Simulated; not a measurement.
# VHoO3, PBE0: a self-consistent calculation at fixed positions

Program: an electronic-structure code (development build), plane waves with its own PAW datasets. The cell is a known structure type with other elements put in, at an estimated volume. It was generated, and needn't be a real material.

## Input

Lengths are in Å, energies in eV and positions fractional. Keys for the starting density, mixing and convergence are left out.

```yaml
crystal:
  lattice:
    - [3.735923, 0.0, 0.0]
    - [0.0, 3.735923, 0.0]
    - [0.0, 0.0, 3.735923]
  atoms:
    - { symbol: V, position: [0.5, 0.5, 0.5] }
    - { symbol: Ho, position: [0.0, 0.0, 0.0] }
    - { symbol: O, position: [0.5, 0.5, 0.0] }
    - { symbol: O, position: [0.0, 0.5, 0.5] }
    - { symbol: O, position: [0.5, 0.0, 0.5] }
kpoints:
  mp_grid: { grid: [3, 3, 3], shift: [0, 0, 0] }
magnetization:
  spin_polarized: false
scf:
  occupations: { method: fermi_dirac }
hamiltonian:
  pseudopotentials: { kind: paw }
  xc: pbe0
basis:
  ecutwfc: 420
```

## Result

The hybrid ran on the mesh above. Its free energy and density were then corrected to a 5×5×5 mesh, by adding the change that a PBE run showed between the two meshes.

- Free energy: -15932.0101 eV per cell, -3186.4020 eV per atom (its zero depends on the PAW datasets)
- Valence electrons: 52
- Spin: not polarised

Electrons near each atom are the smooth valence density's integral over a sphere (radii in Å: V 1.40, Ho 1.40, O 0.95). The spheres may overlap, only waves up to 11 Å⁻¹ are summed, and the values aren't ionic charges.

| Atom | Electrons |
|---|---|
| V 1 | 14.23 |
| Ho 2 | 18.78 |
| O 3 | 5.85 |
| O 4 | 5.85 |
| O 5 | 5.85 |

Long-wave Fourier components of the smooth valence density, as the integral over the cell of the density times exp(-iG·r), in electrons:

| h k l | d, Å | Re | Im |
|---|---|---|---|
| 0 0 1 | 3.736 | 0.80 | 0.00 |
| 0 1 0 | 3.736 | 0.91 | 0.00 |
| 1 0 0 | 3.736 | 0.91 | 0.00 |
| 0 1 1 | 2.642 | 15.7 | 0.00 |
| 0 1 -1 | 2.642 | 15.7 | 0.00 |
| 1 0 1 | 2.642 | 15.7 | 0.00 |
| 1 0 -1 | 2.642 | 15.7 | 0.00 |
| 1 1 0 | 2.642 | 15.6 | 0.00 |
| 1 -1 0 | 2.642 | 15.6 | 0.00 |
| 1 1 1 | 2.157 | 14.2 | 0.00 |
| 1 1 -1 | 2.157 | 14.2 | 0.00 |
| 1 -1 1 | 2.157 | 14.2 | 0.00 |
| 1 -1 -1 | 2.157 | 14.2 | 0.00 |
| 0 0 2 | 1.868 | 22.2 | 0.00 |

A later search on this cell and these settings reached a state 140 meV per atom lower, so the state above isn't the ground state. Spin polarisation was switched off, and a magnetic state may lie much lower.
